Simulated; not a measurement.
# Sr2RuO4, r2SCAN: a self-consistent calculation at fixed positions

Program: an electronic-structure code (development build), plane waves with its own PAW datasets. The cell matches entry 2002465 of the Crystallography Open Database, at 1.017 times its volume per atom.

## Input

Lengths are in Å, energies in eV and positions fractional. Keys for the starting density, mixing and convergence are left out.

```yaml
crystal:
  lattice:
    - [-1.94629562, 1.94629562, 6.38642393]
    - [1.94629562, -1.94629562, 6.38642393]
    - [1.94629562, 1.94629562, -6.38642393]
  atoms:
    - { symbol: Sr, position: [0.3538, 0.3538, 0.0] }
    - { symbol: Sr, position: [0.6462, 0.6462, 0.0] }
    - { symbol: Ru, position: [0.0, 0.0, 0.0], spin: 2.0 }
    - { symbol: O, position: [0.5, 0.0, 0.5] }
    - { symbol: O, position: [0.0, 0.5, 0.5] }
    - { symbol: O, position: [0.163, 0.163, 0.0] }
    - { symbol: O, position: [0.837, 0.837, 0.0] }
kpoints:
  mp_grid: { grid: [5, 5, 6], shift: [0.5, 0.5, 0.0] }
magnetization:
  spin_polarized: true
scf:
  occupations: { method: fermi_dirac }
hamiltonian:
  pseudopotentials: { kind: paw }
  xc: r2scan
basis:
  ecutwfc: 500
```

## Result

- Free energy: -15281.3670 eV per cell, -2183.0524 eV per atom (its zero depends on the PAW datasets)
- Energy extrapolated to zero smearing: -15281.3394 eV per cell
- Valence electrons: 60
- k-points at the start of the run: 48
- Spin: collinear
- Total spin moment of the cell: about 2.0 μB

Electrons near each atom are the smooth valence density's integral over a sphere (radii in Å: Sr 1.40, Ru 1.40, O 0.95). The spheres may overlap, only waves up to 11 Å⁻¹ are summed, and the values aren't ionic charges. The spin moments are the program's own, from other spheres that don't overlap.

| Atom | Electrons | Spin moment, μB |
|---|---|---|
| Sr 1 | 8.07 | 0.00 |
| Sr 2 | 8.07 | 0.00 |
| Ru 3 | 15.76 | 1.08 |
| O 4 | 5.80 | 0.20 |
| O 5 | 5.80 | 0.20 |
| O 6 | 5.66 | 0.04 |
| O 7 | 5.66 | 0.04 |

Long-wave Fourier components of the smooth valence density, as its integral over the cell times exp(-iG·r), in electrons:

| h k l | d, Å | Re | Im |
|---|---|---|---|
| 1 1 -1 | 6.386 | 15.8 | 0.00 |
| 0 1 0 | 3.724 | 9.36 | 0.00 |
| 0 1 -1 | 3.724 | 9.36 | 0.00 |
| 1 0 0 | 3.724 | 9.36 | 0.00 |
| 1 0 -1 | 3.724 | 9.36 | 0.00 |
| 2 2 -2 | 3.193 | 5.17 | 0.00 |
| 1 2 -2 | 2.873 | 8.38 | 0.00 |
| 1 2 -1 | 2.873 | 8.38 | 0.00 |
| 2 1 -2 | 2.873 | 8.38 | 0.00 |
| 2 1 -1 | 2.873 | 8.38 | 0.00 |
| 0 0 1 | 2.752 | 17.2 | 0.00 |
| 1 -1 0 | 2.752 | 17.2 | 0.00 |
| 0 2 -1 | 2.528 | -5.60 | 0.00 |
| 1 1 0 | 2.528 | -5.60 | 0.00 |

This state isn't known to be the ground state.
